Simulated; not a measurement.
# Zn2CaSb2, PBE0: a self-consistent calculation at fixed positions

Program: an electronic-structure code (development build), plane waves with its own PAW datasets. The cell matches entry 7221359 of the Crystallography Open Database, at 1.021 times its volume per atom.

## Input

Lengths are in Å, energies in eV and positions fractional. Keys for the starting density, mixing and convergence are left out.

```yaml
crystal:
  lattice:
    - [4.472331, 0.0, 0.0]
    - [-2.236166, 3.873153, 0.0]
    - [0.0, 0.0, 7.516658]
  atoms:
    - { symbol: Zn, position: [0.3333, 0.6667, 0.6307] }
    - { symbol: Zn, position: [0.6667, 0.3333, 0.3693] }
    - { symbol: Ca, position: [0.0, 0.0, 0.0] }
    - { symbol: Sb, position: [0.3333, 0.6667, 0.2571] }
    - { symbol: Sb, position: [0.6667, 0.3333, 0.7429] }
kpoints:
  mp_grid: { grid: [3, 3, 2], shift: [0, 0, 0] }
magnetization:
  spin_polarized: false
scf:
  occupations: { method: fermi_dirac, width: 0.0158 }
hamiltonian:
  pseudopotentials: { kind: paw }
  xc: pbe0
basis:
  ecutwfc: 420
```

## Result

The hybrid ran on the mesh above. Its free energy and density were then corrected to a 5×5×3 mesh, by adding the change that a PBE run showed between the two meshes.

- Free energy: -21434.5097 eV per cell, -4286.9019 eV per atom (its zero depends on the PAW datasets)
- Valence electrons: 64
- k-points at the start of the run: 8
- Spin: not polarised

Electrons near each atom are the smooth valence density's integral over a sphere (radii in Å: Zn 1.40, Ca 1.40, Sb 1.40). The spheres may overlap, only waves up to 11 Å⁻¹ are summed, and the values aren't ionic charges.

| Atom | Electrons |
|---|---|
| Zn 1 | 11.13 |
| Zn 2 | 11.13 |
| Ca 3 | 8.37 |
| Sb 4 | 13.30 |
| Sb 5 | 13.30 |

Long-wave Fourier components of the smooth valence density, as its integral over the cell times exp(-iG·r), in electrons:

| h k l | d, Å | Re | Im |
|---|---|---|---|
| 0 0 1 | 7.517 | -7.66 | 0.00 |
| 1 -1 0 | 3.873 | -13.6 | 0.00 |
| 0 1 0 | 3.873 | -13.6 | 0.00 |
| 1 0 0 | 3.873 | -13.6 | 0.00 |
| 0 0 2 | 3.758 | -15.8 | 0.00 |
| 1 -1 1 | 3.443 | 18.5 | 0.00 |
| 1 -1 -1 | 3.443 | 6.95 | 0.00 |
| 0 1 1 | 3.443 | 18.5 | 0.00 |
| 0 1 -1 | 3.443 | 6.94 | 0.00 |
| 1 0 1 | 3.443 | 6.94 | 0.00 |
| 1 0 -1 | 3.443 | 18.5 | 0.00 |
| 1 -1 2 | 2.697 | 26.2 | 0.00 |
| 1 -1 -2 | 2.697 | 1.27 | 0.00 |
| 0 1 2 | 2.697 | 26.2 | 0.00 |

This state isn't known to be the ground state.
